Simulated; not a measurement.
# La2O6Mn2, r2SCAN: a self-consistent calculation at fixed positions

Program: an electronic-structure code (development build), plane waves with its own PAW datasets. The cell is strained, with displaced atoms. It was generated, and needn't be a real material.

## Input

Lengths are in Å, energies in eV and positions fractional. Keys for the starting density, mixing and convergence are left out.

```yaml
crystal:
  lattice:
    - [2.555623, 1.618991, 4.591866]
    - [-2.624622, 1.724439, 4.596913]
    - [0.056821, -3.224523, 4.551718]
  atoms:
    - { symbol: La, position: [0.747144, 0.73455, 0.770792] }
    - { symbol: La, position: [0.264996, 0.254471, 0.235082] }
    - { symbol: O, position: [0.81085, 0.697984, 0.261993] }
    - { symbol: O, position: [0.228118, 0.805783, 0.697042] }
    - { symbol: O, position: [0.687613, 0.257653, 0.796079] }
    - { symbol: O, position: [0.192839, 0.309388, 0.731849] }
    - { symbol: O, position: [0.748691, 0.198525, 0.305608] }
    - { symbol: O, position: [0.319764, 0.755409, 0.184295] }
    - { symbol: Mn, position: [0.001403, 0.988553, 0.010434] }
    - { symbol: Mn, position: [0.504818, 0.496661, 0.495489] }
kpoints:
  mp_grid: { grid: [4, 4, 4], shift: [0.0, 0.5, 0.0] }
magnetization:
  spin_polarized: false
scf:
  occupations: { method: fermi_dirac, width: 0.0758 }
  lower_state_search: "off"
hamiltonian:
  pseudopotentials: { kind: paw }
  xc: r2scan
basis:
  ecutwfc: 500
```

## Result

- Free energy: -23758.7969 eV per cell, -2375.8797 eV per atom (its zero depends on the PAW datasets)
- Energy extrapolated to zero smearing: -23758.6895 eV per cell
- Valence electrons: 88
- k-points at the start of the run: 32
- Spin: not polarised

Electrons near each atom are the smooth valence density's integral over a sphere (radii in Å: La 1.40, O 0.95, Mn 1.40). The spheres may overlap, only waves up to 11 Å⁻¹ are summed, and the values aren't ionic charges.

| Atom | Electrons |
|---|---|
| La 1 | 8.26 |
| La 2 | 8.21 |
| O 3 | 5.75 |
| O 4 | 5.74 |
| O 5 | 5.76 |
| O 6 | 5.74 |
| O 7 | 5.76 |
| O 8 | 5.79 |
| Mn 9 | 15.44 |
| Mn 10 | 15.60 |

Long-wave Fourier components of the smooth valence density, as the integral over the cell of the density times exp(-iG·r), in electrons:

| h k l | d, Å | Re | Im |
|---|---|---|---|
| 0 0 1 | 4.584 | 0.58 | -0.91 |
| 1 1 1 | 4.580 | -0.01 | -0.32 |
| 0 1 0 | 4.419 | -1.07 | 0.65 |
| 1 0 0 | 4.289 | -0.44 | 0.39 |
| 1 1 0 | 4.018 | 21.0 | 1.03 |
| 1 0 1 | 3.835 | 20.3 | 0.04 |
| 0 1 1 | 3.755 | 21.3 | 0.84 |
| 0 1 -1 | 2.810 | 17.5 | 2.81 |
| 1 1 2 | 2.789 | 19.0 | -1.29 |
| 1 2 1 | 2.776 | 18.5 | 0.81 |
| 2 1 1 | 2.740 | 19.5 | 0.81 |
| 1 0 -1 | 2.713 | 15.6 | -1.06 |
| 1 -1 0 | 2.589 | 15.9 | -2.39 |
| 1 1 -1 | 2.416 | 0.20 | 0.49 |

This state isn't known to be the ground state. Spin polarisation was switched off, and a magnetic state may lie much lower.
